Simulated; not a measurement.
# CuF6Cs2, r2SCAN +U: a self-consistent calculation at fixed positions

Program: an electronic-structure code (development build), plane waves with its own PAW datasets. The cell is a known structure type with other elements put in, at an estimated volume. It was generated, and needn't be a real material.

## Input

Lengths are in Å, energies in eV and positions fractional. Keys for the starting density, mixing and convergence are left out.

```yaml
crystal:
  lattice:
    - [3.189485, 5.524345, 0.0]
    - [-3.189485, 5.524345, 0.0]
    - [0.0, 0.0, 5.011546]
  atoms:
    - { symbol: Cu, position: [0.0, 0.0, 0.0] }
    - { symbol: F, position: [0.136, 0.728, 0.2] }
    - { symbol: F, position: [0.136, 0.136, 0.2] }
    - { symbol: F, position: [0.728, 0.136, 0.2] }
    - { symbol: F, position: [0.864, 0.272, 0.8] }
    - { symbol: F, position: [0.272, 0.864, 0.8] }
    - { symbol: F, position: [0.864, 0.864, 0.8] }
    - { symbol: Cs, position: [0.33333, 0.33334, 0.69] }
    - { symbol: Cs, position: [0.66667, 0.66666, 0.31] }
kpoints:
  mp_grid: { grid: [3, 3, 4], shift: [0.0, 0.0, 0.0] }
magnetization:
  spin_polarized: true
scf:
  occupations: { method: fermi_dirac }
hamiltonian:
  pseudopotentials: { kind: paw }
  xc: r2scan
  hubbard:
    projectors: all-electron-ortho-atomic
    sites: [{ species: Cu, l: d, u_eff: 4.4 }]
    double_counting: amf
basis:
  ecutwfc: 500
```

## Result

- Free energy: -22864.5662 eV per cell, -2540.5074 eV per atom (its zero depends on the PAW datasets)
- Energy extrapolated to zero smearing: -22864.4972 eV per cell
- Valence electrons: 79
- k-points at the start of the run: 10
- Spin: collinear
- Total spin moment of the cell: about 1.0 μB

Electrons near each atom are the smooth valence density's integral over a sphere (radii in Å: Cu 1.40, F 0.96, Cs 1.40). The spheres may overlap, only waves up to 11 Å⁻¹ are summed, and the values aren't ionic charges. The spin moments are the program's own, from other spheres that don't overlap.

| Atom | Electrons | Spin moment, μB |
|---|---|---|
| Cu 1 | 20.57 | 0.85 |
| F 2 | 6.70 | 0.02 |
| F 3 | 6.70 | 0.02 |
| F 4 | 6.70 | 0.02 |
| F 5 | 6.70 | 0.02 |
| F 6 | 6.70 | 0.02 |
| F 7 | 6.70 | 0.02 |
| Cs 8 | 6.65 | 0.00 |
| Cs 9 | 6.65 | 0.00 |

Eigenvalues of the Hubbard occupation matrices (spin up; spin down):

- Cu 1 3d: 0.86 0.86 0.99 0.99 0.99; 0.46 0.46 0.99 0.99 0.99

Long-wave Fourier components of the smooth valence density, as the integral over the cell of the density times exp(-iG·r), in electrons:

| h k l | d, Å | Re | Im |
|---|---|---|---|
| 1 1 0 | 5.524 | 26.3 | 0.00 |
| 0 1 0 | 5.524 | 26.3 | 0.00 |
| 1 0 0 | 5.524 | 26.3 | 0.00 |
| 0 0 1 | 5.011 | 24.4 | 0.00 |
| 1 1 1 | 3.712 | 20.2 | 0.00 |
| 1 1 -1 | 3.712 | 22.1 | 0.00 |
| 0 1 1 | 3.712 | 22.1 | 0.00 |
| 0 1 -1 | 3.712 | 20.2 | 0.00 |
| 1 0 1 | 3.712 | 22.1 | 0.00 |
| 1 0 -1 | 3.712 | 20.2 | 0.00 |
| 1 2 0 | 3.189 | 13.5 | 0.00 |
| 2 1 0 | 3.189 | 13.5 | 0.00 |
| 1 -1 0 | 3.189 | 13.5 | 0.00 |
| 2 2 0 | 2.762 | -1.91 | 0.00 |

This state isn't known to be the ground state.
